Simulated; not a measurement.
# H2KGa2SrAs2Cu4, r2SCAN +U: a self-consistent calculation at fixed positions

Program: an electronic-structure code (development build), plane waves with its own PAW datasets. The cell is a stack of two films. It was generated, and needn't be a real material.

## Input

Lengths are in Å, energies in eV and positions fractional. Keys for the starting density, mixing and convergence are left out.

```yaml
crystal:
  lattice:
    - [4.355687, -0.012809, 0.004584]
    - [2.188933, -3.839193, -0.034377]
    - [0.013581, 0.125445, 13.012365]
  atoms:
    - { symbol: H, position: [0.297613, 0.611061, 0.340076] }
    - { symbol: H, position: [0.63879, 0.943625, 0.233873] }
    - { symbol: K, position: [0.967902, 0.275995, 0.287489] }
    - { symbol: Ga, position: [0.299129, 0.618565, 0.07218] }
    - { symbol: Ga, position: [0.638097, 0.940341, 0.097845] }
    - { symbol: Sr, position: [0.714735, 0.225141, 0.927556] }
    - { symbol: As, position: [0.053105, 0.546385, 0.785522] }
    - { symbol: As, position: [0.713799, 0.212333, 0.509314] }
    - { symbol: Cu, position: [0.046291, 0.556158, 0.607626] }
    - { symbol: Cu, position: [0.720564, 0.217864, 0.694687] }
    - { symbol: Cu, position: [0.372993, 0.893398, 0.539811] }
    - { symbol: Cu, position: [0.368554, 0.890723, 0.753731] }
kpoints:
  mp_grid: { grid: [5, 5, 2], shift: [0.5, 0.0, 0.0] }
magnetization:
  spin_polarized: false
scf:
  occupations: { method: methfessel_paxton, width: 0.0237 }
  lower_state_search: "off"
hamiltonian:
  pseudopotentials: { kind: paw }
  xc: r2scan
  hubbard:
    projectors: all-electron-ortho-atomic
    sites: [{ species: Cu, l: d, u: 2.22, j: 0.65 }]
basis:
  ecutwfc: 500
```

## Result

- Free energy: -48962.6374 eV per cell, -4080.2198 eV per atom (its zero depends on the PAW datasets)
- Energy extrapolated to zero smearing: -48962.6373 eV per cell
- Valence electrons: 153
- k-points at the start of the run: 26
- Spin: not polarised

Electrons near each atom are the smooth valence density's integral over a sphere (radii in Å: H 0.66, K 1.40, Ga 1.40, Sr 1.40, As 1.40, Cu 1.40). The spheres may overlap, only waves up to 11 Å⁻¹ are summed, and the values aren't ionic charges.

| Atom | Electrons |
|---|---|
| H 1 | 0.56 |
| H 2 | 0.62 |
| K 3 | 7.89 |
| Ga 4 | 12.11 |
| Ga 5 | 12.26 |
| Sr 6 | 8.26 |
| As 7 | 14.24 |
| As 8 | 13.98 |
| Cu 9 | 18.51 |
| Cu 10 | 18.55 |
| Cu 11 | 18.42 |
| Cu 12 | 18.53 |

Eigenvalues of the Hubbard occupation matrices (for one spin):

- Cu 9 3d: 0.96 0.98 0.98 0.99 0.99
- Cu 10 3d: 0.97 0.98 0.99 0.99 0.99
- Cu 11 3d: 0.96 0.97 0.98 0.99 0.99
- Cu 12 3d: 0.97 0.98 0.98 0.99 0.99

Long-wave Fourier components of the smooth valence density, as its integral over the cell times exp(-iG·r), in electrons:

| h k l | d, Å | Re | Im |
|---|---|---|---|
| 0 0 1 | 13.011 | -22.2 | 48.7 |
| 0 0 2 | 6.505 | -2.73 | -42.0 |
| 0 0 3 | 4.337 | -5.51 | -14.9 |
| 0 1 0 | 3.832 | 6.78 | 1.68 |
| 1 1 0 | 3.796 | 5.97 | 2.65 |
| 1 0 0 | 3.777 | -7.13 | 0.25 |
| 0 1 -1 | 3.695 | -2.60 | 11.1 |
| 0 1 1 | 3.657 | -4.99 | 6.09 |
| 1 1 -1 | 3.652 | -1.31 | 13.6 |
| 1 0 1 | 3.639 | -1.40 | 3.31 |
| 1 1 1 | 3.637 | -0.46 | 12.9 |
| 1 0 -1 | 3.617 | -10.4 | -3.16 |
| 0 1 -2 | 3.330 | -6.99 | 5.88 |
| 1 1 -2 | 3.290 | -3.79 | 3.83 |

This state isn't known to be the ground state.
